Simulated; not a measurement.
# GeSe, r2SCAN: a self-consistent calculation at fixed positions

Program: an electronic-structure code (development build), plane waves with its own PAW datasets. The cell is a known structure type with other elements put in, at an estimated volume. It was generated, and needn't be a real material.

## Input

Lengths are in Å, energies in eV and positions fractional. Keys for the starting density, mixing and convergence are left out.

```yaml
crystal:
  lattice:
    - [0.0, 2.882566, 2.882566]
    - [2.882566, 0.0, 2.882566]
    - [2.882566, 2.882566, 0.0]
  atoms:
    - { symbol: Ge, position: [0.0, 0.0, 0.0] }
    - { symbol: Se, position: [0.25, 0.25, 0.25] }
kpoints:
  mp_grid: { grid: [5, 5, 5], shift: [0.0, 0.0, 0.0] }
magnetization:
  spin_polarized: false
scf:
  occupations: { method: fermi_dirac }
  lower_state_search: "off"
hamiltonian:
  pseudopotentials: { kind: paw }
  xc: r2scan
basis:
  ecutwfc: 500
```

## Result

- Free energy: -9780.2096 eV per cell, -4890.1048 eV per atom (its zero depends on the PAW datasets)
- Energy extrapolated to zero smearing: -9780.1935 eV per cell
- Valence electrons: 30
- k-points at the start of the run: 10
- Spin: not polarised

Electrons near each atom are the smooth valence density's integral over a sphere (radii in Å: Ge 1.40, Se 1.40). The spheres may overlap, only waves up to 11 Å⁻¹ are summed, and the values aren't ionic charges.

| Atom | Electrons |
|---|---|
| Ge 1 | 12.87 |
| Se 2 | 15.14 |

Long-wave Fourier components of the smooth valence density, as the integral over the cell of the density times exp(-iG·r), in electrons:

| h k l | d, Å | Re | Im |
|---|---|---|---|
| 0 0 1 | 3.329 | 10.1 | -11.6 |
| 0 1 0 | 3.329 | 10.1 | -11.6 |
| 1 0 0 | 3.329 | 10.1 | -11.6 |
| 1 1 1 | 3.329 | 10.1 | 11.6 |
| 0 1 1 | 2.883 | -1.16 | 0.00 |
| 1 0 1 | 2.883 | -1.16 | 0.00 |
| 1 1 0 | 2.883 | -1.16 | 0.00 |
| 0 1 -1 | 2.038 | 15.4 | 0.00 |
| 1 0 -1 | 2.038 | 15.4 | 0.00 |
| 1 1 2 | 2.038 | 15.4 | 0.00 |
| 1 -1 0 | 2.038 | 15.4 | 0.00 |
| 1 2 1 | 2.038 | 15.4 | 0.00 |
| 2 1 1 | 2.038 | 15.4 | 0.00 |
| 0 1 2 | 1.738 | 6.47 | 6.66 |

This state isn't known to be the ground state.
